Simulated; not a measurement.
# Pd10Zn2Se2, a composed functional: a self-consistent calculation at fixed positions

Program: an electronic-structure code (development build), plane waves with its own PAW datasets. The cell is strained, with displaced atoms. It was generated, and needn't be a real material.

## Input

Lengths are in Å, energies in eV and positions fractional. Keys for the starting density, mixing and convergence are left out.

```yaml
crystal:
  lattice:
    - [7.882594, -0.017314, 0.020622]
    - [-0.008657, 3.955344, -0.014763]
    - [0.018109, -0.025928, 6.935283]
  atoms:
    - { symbol: Pd, position: [0.241989, 0.964633, 0.727389] }
    - { symbol: Pd, position: [0.762797, 0.002387, 0.726345] }
    - { symbol: Pd, position: [0.998732, 0.500423, 0.729996] }
    - { symbol: Pd, position: [0.499944, 0.502883, 0.7358] }
    - { symbol: Pd, position: [0.238215, 0.991312, 0.279687] }
    - { symbol: Pd, position: [0.749469, 0.996702, 0.260933] }
    - { symbol: Pd, position: [0.000178, 0.476817, 0.298464] }
    - { symbol: Pd, position: [0.512972, 0.517909, 0.266719] }
    - { symbol: Pd, position: [0.004594, 0.983532, 0.001685] }
    - { symbol: Pd, position: [0.499261, 0.991585, 0.973708] }
    - { symbol: Zn, position: [0.261628, 0.51121, 0.006416] }
    - { symbol: Zn, position: [0.753572, 0.508071, 0.979863] }
    - { symbol: Se, position: [0.995605, 0.005441, 0.509705] }
    - { symbol: Se, position: [0.501093, 0.012784, 0.491007] }
kpoints:
  mp_grid: { grid: [3, 5, 3], shift: [0.5, 0.0, 0.0] }
magnetization:
  spin_polarized: false
scf:
  occupations: { method: gaussian, width: 0.1164 }
  lower_state_search: "off"
hamiltonian:
  pseudopotentials: { kind: paw }
  xc:
    exchange: { pbe: { weight: 1.0, kappa: 0.759, mu: 0.19 } }
    correlation: lda
basis:
  ecutwfc: 420
```

## Result

- Free energy: -87677.1860 eV per cell, -6262.6561 eV per atom (its zero depends on the PAW datasets)
- Energy extrapolated to zero smearing: -87677.1765 eV per cell
- Valence electrons: 236
- k-points at the start of the run: 23
- Spin: not polarised

Electrons near each atom are the smooth valence density's integral over a sphere (radii in Å: Pd 1.40, Zn 1.40, Se 1.40). The spheres may overlap, only waves up to 11 Å⁻¹ are summed, and the values aren't ionic charges.

| Atom | Electrons |
|---|---|
| Pd 1 | 17.47 |
| Pd 2 | 17.55 |
| Pd 3 | 17.54 |
| Pd 4 | 17.49 |
| Pd 5 | 17.43 |
| Pd 6 | 17.43 |
| Pd 7 | 17.45 |
| Pd 8 | 17.43 |
| Pd 9 | 17.42 |
| Pd 10 | 17.46 |
| Zn 11 | 11.33 |
| Zn 12 | 11.39 |
| Se 13 | 15.60 |
| Se 14 | 15.31 |

Long-wave Fourier components of the smooth valence density, as its integral over the cell times exp(-iG·r), in electrons:

| h k l | d, Å | Re | Im |
|---|---|---|---|
| 1 0 0 | 7.883 | 2.85 | 1.47 |
| 0 0 1 | 6.935 | 6.43 | 4.17 |
| 1 0 1 | 5.220 | -4.69 | 0.93 |
| 1 0 -1 | 5.193 | -4.06 | 0.11 |
| 0 1 0 | 3.955 | 33.3 | 5.64 |
| 2 0 0 | 3.941 | 33.7 | -1.69 |
| 1 -1 0 | 3.541 | -0.58 | 1.36 |
| 1 1 0 | 3.529 | 6.69 | -3.09 |
| 0 0 2 | 3.467 | -31.7 | 9.05 |
| 0 1 -1 | 3.447 | -12.4 | 4.10 |
| 2 0 1 | 3.434 | -21.8 | 3.09 |
| 0 1 1 | 3.425 | -17.3 | 4.51 |
| 2 0 -1 | 3.419 | -11.6 | -0.99 |
| 1 0 2 | 3.180 | -0.17 | -5.30 |

This state isn't known to be the ground state.
